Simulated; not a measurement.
# Pb2V2O6, r2SCAN: a self-consistent calculation at fixed positions

Program: an electronic-structure code (development build), plane waves with its own PAW datasets. The cell matches entry 4004043 of the Crystallography Open Database, at 1.029 times its volume per atom.

## Input

Lengths are in Å, energies in eV and positions fractional. Keys for the starting density, mixing and convergence are left out.

```yaml
crystal:
  lattice:
    - [3.8442159, 3.8442159, 0.0]
    - [3.8442159, -3.8442159, 0.0]
    - [0.0, 0.0, 4.74385618]
  atoms:
    - { symbol: Pb, position: [0.0, 0.0, 0.0], spin: 0.0 }
    - { symbol: Pb, position: [0.5, 0.5, 0.0], spin: 0.0 }
    - { symbol: V, position: [0.0, 0.5, 0.5674], spin: 2.0 }
    - { symbol: V, position: [0.5, 0.0, 0.5674], spin: -2.0 }
    - { symbol: O, position: [0.0, 0.5, 0.2102], spin: 0.0 }
    - { symbol: O, position: [0.5, 0.0, 0.2102], spin: 0.0 }
    - { symbol: O, position: [0.25, 0.25, 0.6915], spin: 0.0 }
    - { symbol: O, position: [0.75, 0.75, 0.6915], spin: 0.0 }
    - { symbol: O, position: [0.25, 0.75, 0.6915], spin: 0.0 }
    - { symbol: O, position: [0.75, 0.25, 0.6915], spin: 0.0 }
kpoints:
  mp_grid: { grid: [4, 4, 4], shift: [0.5, 0.5, 0.5] }
magnetization:
  spin_polarized: true
scf:
  occupations: { method: fermi_dirac, width: 0.0105 }
hamiltonian:
  pseudopotentials: { kind: paw }
  xc: r2scan
basis:
  ecutwfc: 500
```

## Result

- Free energy: -33092.8637 eV per cell, -3309.2864 eV per atom (its zero depends on the PAW datasets)
- Energy extrapolated to zero smearing: -33092.8637 eV per cell
- Valence electrons: 90
- k-points at the start of the run: 6
- Spin: collinear
- Total spin moment of the cell: about 0.0 μB

Electrons near each atom are the smooth valence density's integral over a sphere (radii in Å: Pb 1.40, V 1.40, O 0.95). The spheres may overlap, only waves up to 11 Å⁻¹ are summed, and the values aren't ionic charges. The spin moments are the program's own, from other spheres that don't overlap.

| Atom | Electrons | Spin moment, μB |
|---|---|---|
| Pb 1 | 11.87 | 0.00 |
| Pb 2 | 11.87 | 0.00 |
| V 3 | 13.14 | 0.73 |
| V 4 | 13.14 | -0.73 |
| O 5 | 5.68 | -0.09 |
| O 6 | 5.68 | 0.09 |
| O 7 | 5.71 | 0.00 |
| O 8 | 5.71 | 0.00 |
| O 9 | 5.71 | 0.00 |
| O 10 | 5.71 | 0.00 |

Long-wave Fourier components of the smooth valence density, as its integral over the cell times exp(-iG·r), in electrons:

| h k l | d, Å | Re | Im |
|---|---|---|---|
| 0 0 1 | 4.744 | -3.35 | 18.2 |
| 1 1 0 | 3.844 | -10.5 | 0.00 |
| 1 -1 0 | 3.844 | -10.5 | 0.00 |
| 1 1 1 | 2.987 | 27.6 | 1.94 |
| 1 1 -1 | 2.987 | 27.6 | -1.94 |
| 1 -1 1 | 2.987 | 27.6 | 1.94 |
| 1 -1 -1 | 2.987 | 27.6 | -1.94 |
| 0 2 0 | 2.718 | 20.1 | 0.00 |
| 2 0 0 | 2.718 | 20.1 | 0.00 |
| 0 0 2 | 2.372 | 2.72 | -24.0 |
| 0 2 1 | 2.358 | 6.01 | -15.7 |
| 0 2 -1 | 2.358 | 6.01 | 15.7 |
| 2 0 1 | 2.358 | 6.01 | -15.7 |
| 2 0 -1 | 2.358 | 6.01 | 15.7 |

This state isn't known to be the ground state.
